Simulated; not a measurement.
# O6F2Be4B2, r2SCAN: a self-consistent calculation at fixed positions

Program: an electronic-structure code (development build), plane waves with its own PAW datasets. The cell matches entry 1511453 of the Crystallography Open Database, at 0.979 times its volume per atom.

## Input

Lengths are in Å, energies in eV and positions fractional. Keys for the starting density, mixing and convergence are left out.

```yaml
crystal:
  lattice:
    - [3.81611577, 2.20368647, 0.0]
    - [3.81611577, -2.20368647, 0.0]
    - [2.53674645, 0.0, -8.25609473]
  atoms:
    - { symbol: O, position: [0.0608, 0.9392, 0.25] }
    - { symbol: O, position: [0.9392, 0.0608, 0.75] }
    - { symbol: F, position: [0.5, 0.0, 0.0] }
    - { symbol: F, position: [0.0, 0.5, 0.5] }
    - { symbol: Be, position: [0.4378, 0.9356, 0.1814] }
    - { symbol: Be, position: [0.0644, 0.5622, 0.3186] }
    - { symbol: Be, position: [0.5622, 0.0644, 0.8186] }
    - { symbol: Be, position: [0.9356, 0.4378, 0.6814] }
    - { symbol: B, position: [0.7503, 0.2497, 0.25] }
    - { symbol: B, position: [0.2497, 0.7503, 0.75] }
    - { symbol: O, position: [0.5602, 0.7486, 0.7522] }
    - { symbol: O, position: [0.2514, 0.4398, 0.7478] }
    - { symbol: O, position: [0.4398, 0.2514, 0.2478] }
    - { symbol: O, position: [0.7486, 0.5602, 0.2522] }
kpoints:
  mp_grid: { grid: [5, 5, 2], shift: [0.5, 0.5, 0.5] }
magnetization:
  spin_polarized: false
scf:
  occupations: { method: fermi_dirac }
  lower_state_search: "off"
hamiltonian:
  pseudopotentials: { kind: paw }
  xc: r2scan
basis:
  ecutwfc: 500
```

## Result

- Free energy: -5737.9700 eV per cell, -409.8550 eV per atom (its zero depends on the PAW datasets)
- Energy extrapolated to zero smearing: -5737.9700 eV per cell
- Valence electrons: 64
- k-points at the start of the run: 15
- Spin: not polarised

Electrons near each atom are the smooth valence density's integral over a sphere (radii in Å: O 0.95, F 0.96, Be 1.31, B 1.15). The spheres may overlap, only waves up to 11 Å⁻¹ are summed, and the values aren't ionic charges.

| Atom | Electrons |
|---|---|
| O 1 | 6.06 |
| O 2 | 6.06 |
| F 3 | 6.89 |
| F 4 | 6.89 |
| Be 5 | 5.20 |
| Be 6 | 5.20 |
| Be 7 | 5.20 |
| Be 8 | 5.20 |
| B 9 | 5.41 |
| B 10 | 5.41 |
| O 11 | 6.04 |
| O 12 | 6.04 |
| O 13 | 6.04 |
| O 14 | 6.04 |

Long-wave Fourier components of the smooth valence density, as the integral over the cell of the density times exp(-iG·r), in electrons:

| h k l | d, Å | Re | Im |
|---|---|---|---|
| 0 0 2 | 4.128 | -24.9 | 0.00 |
| 0 1 0 | 3.772 | -0.11 | 0.00 |
| 1 0 0 | 3.772 | -0.11 | 0.00 |
| 1 1 0 | 3.648 | -8.29 | 0.00 |
| 0 1 1 | 3.647 | 8.73 | 0.00 |
| 1 0 1 | 3.647 | -8.73 | 0.00 |
| 0 1 -1 | 3.250 | 16.6 | 0.00 |
| 1 0 -1 | 3.250 | -16.6 | 0.00 |
| 1 1 2 | 3.247 | -16.3 | 0.00 |
| 0 1 2 | 3.023 | -0.25 | 0.00 |
| 1 0 2 | 3.023 | -0.25 | 0.00 |
| 0 1 -2 | 2.595 | 0.38 | 0.00 |
| 1 0 -2 | 2.595 | 0.38 | 0.00 |
| 1 1 -2 | 2.405 | -12.8 | 0.00 |

This state isn't known to be the ground state.
